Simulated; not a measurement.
# SeTl2Br6, r2SCAN: a self-consistent calculation at fixed positions

Program: an electronic-structure code (development build), plane waves with its own PAW datasets. The cell is a known structure type with other elements put in, then strained and with its atoms displaced. It was generated, and needn't be a real material.

## Input

Lengths are in Å, energies in eV and positions fractional. Keys for the starting density, mixing and convergence are left out.

```yaml
crystal:
  lattice:
    - [-0.021486, 5.097031, 5.147351]
    - [5.120963, -0.036953, 5.162819]
    - [5.1101, 5.101636, -0.02609]
  atoms:
    - { symbol: Se, position: [0.992189, 0.992576, 0.006547] }
    - { symbol: Tl, position: [0.253709, 0.254077, 0.244507] }
    - { symbol: Tl, position: [0.769268, 0.756964, 0.742318] }
    - { symbol: Br, position: [0.743506, 0.238169, 0.250227] }
    - { symbol: Br, position: [0.247926, 0.759632, 0.250932] }
    - { symbol: Br, position: [0.272817, 0.762018, 0.726849] }
    - { symbol: Br, position: [0.763365, 0.270767, 0.748853] }
    - { symbol: Br, position: [0.257775, 0.247237, 0.731276] }
    - { symbol: Br, position: [0.776745, 0.749979, 0.247361] }
kpoints:
  mp_grid: { grid: [3, 3, 3], shift: [0.0, 0.5, 0.5] }
magnetization:
  spin_polarized: false
scf:
  occupations: { method: gaussian, width: 0.0125 }
  lower_state_search: "off"
hamiltonian:
  pseudopotentials: { kind: paw }
  xc: r2scan
basis:
  ecutwfc: 500
```

## Result

- Free energy: -45157.1220 eV per cell, -5017.4580 eV per atom (its zero depends on the PAW datasets)
- Energy extrapolated to zero smearing: -45157.1220 eV per cell
- Valence electrons: 84
- k-points at the start of the run: 14
- Spin: not polarised

Electrons near each atom are the smooth valence density's integral over a sphere (radii in Å: Se 1.40, Tl 1.40, Br 1.40). The spheres may overlap, only waves up to 11 Å⁻¹ are summed, and the values aren't ionic charges.

| Atom | Electrons |
|---|---|
| Se 1 | 14.87 |
| Tl 2 | 11.09 |
| Tl 3 | 11.09 |
| Br 4 | 6.06 |
| Br 5 | 6.06 |
| Br 6 | 6.04 |
| Br 7 | 6.07 |
| Br 8 | 6.05 |
| Br 9 | 6.11 |

Long-wave Fourier components of the smooth valence density, as its integral over the cell times exp(-iG·r), in electrons:

| h k l | d, Å | Re | Im |
|---|---|---|---|
| 0 1 0 | 5.956 | 14.8 | 0.61 |
| 0 0 1 | 5.939 | 12.4 | -0.54 |
| 1 0 0 | 5.933 | 15.2 | 0.39 |
| 1 1 1 | 5.899 | 16.1 | 0.59 |
| 1 1 0 | 5.168 | 3.56 | 2.60 |
| 0 1 1 | 5.126 | 3.57 | -1.00 |
| 1 0 1 | 5.118 | 3.61 | 0.88 |
| 0 1 -1 | 3.651 | 20.3 | 0.45 |
| 1 0 -1 | 3.643 | 20.5 | 1.24 |
| 1 2 1 | 3.636 | 20.3 | -2.09 |
| 1 -1 0 | 3.633 | 20.4 | -1.53 |
| 2 1 1 | 3.622 | 20.4 | 1.05 |
| 1 1 2 | 3.610 | 20.4 | 0.30 |
| 1 2 0 | 3.118 | 10.1 | 1.79 |

This state isn't known to be the ground state.
